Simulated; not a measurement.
# Sb2Br2I2, B3LYP5: a self-consistent calculation at fixed positions

Program: an electronic-structure code (development build), plane waves with its own PAW datasets. The cell is a known structure type with other elements put in, at an estimated volume. It was generated, and needn't be a real material.

## Input

Lengths are in Å, energies in eV and positions fractional. Keys for the starting density, mixing and convergence are left out.

```yaml
crystal:
  lattice:
    - [7.422232, 0.0, 0.0]
    - [0.401134, 5.84866, 3.854697]
    - [-1.155162, -0.995893, 3.854697]
  atoms:
    - { symbol: Sb, position: [0.75337, 0.51507, 0.61913] }
    - { symbol: Sb, position: [0.24663, 0.48493, 0.38087] }
    - { symbol: Br, position: [0.09445, 0.25352, 0.92048] }
    - { symbol: Br, position: [0.90555, 0.74648, 0.07952] }
    - { symbol: I, position: [0.63647, 0.20036, 0.21804] }
    - { symbol: I, position: [0.36353, 0.79964, 0.78196] }
kpoints:
  mp_grid: { grid: [2, 2, 3], shift: [0, 0, 0] }
magnetization:
  spin_polarized: false
scf:
  occupations: { method: fermi_dirac }
hamiltonian:
  pseudopotentials: { kind: paw }
  xc: b3lyp5
basis:
  ecutwfc: 420
```

## Result

The hybrid ran on the mesh above. Its free energy and density were then corrected to a 3×3×5 mesh, by adding the change that a BLYP run showed between the two meshes.

- Free energy: -33611.8619 eV per cell, -5601.9770 eV per atom (its zero depends on the PAW datasets)
- Valence electrons: 78
- k-points at the start of the run: 8
- Spin: not polarised

Electrons near each atom are the smooth valence density's integral over a sphere (radii in Å: Sb 1.40, Br 1.40, I 1.40). The spheres may overlap, only waves up to 11 Å⁻¹ are summed, and the values aren't ionic charges.

| Atom | Electrons |
|---|---|
| Sb 1 | 12.82 |
| Sb 2 | 12.82 |
| Br 3 | 6.09 |
| Br 4 | 6.09 |
| I 5 | 15.07 |
| I 6 | 15.07 |

Long-wave Fourier components of the smooth valence density, as its integral over the cell times exp(-iG·r), in electrons:

| h k l | d, Å | Re | Im |
|---|---|---|---|
| 1 0 0 | 7.046 | -9.60 | 0.00 |
| 0 1 0 | 6.627 | -16.9 | 0.00 |
| 1 1 0 | 5.240 | 5.90 | 0.00 |
| 1 -1 0 | 4.498 | -17.4 | 0.00 |
| 1 0 -1 | 3.855 | -3.48 | 0.00 |
| 0 1 1 | 3.855 | -3.48 | 0.00 |
| 0 0 1 | 3.767 | -3.43 | 0.00 |
| 1 -1 -1 | 3.764 | -3.43 | 0.00 |
| 2 0 0 | 3.523 | -20.1 | 0.00 |
| 2 1 0 | 3.327 | -9.36 | 0.00 |
| 0 2 0 | 3.313 | -5.91 | 0.00 |
| 1 2 0 | 3.191 | 19.6 | 0.00 |
| 1 1 1 | 3.097 | 32.5 | 0.00 |
| 2 0 -1 | 3.095 | 32.5 | 0.00 |

This state isn't known to be the ground state.
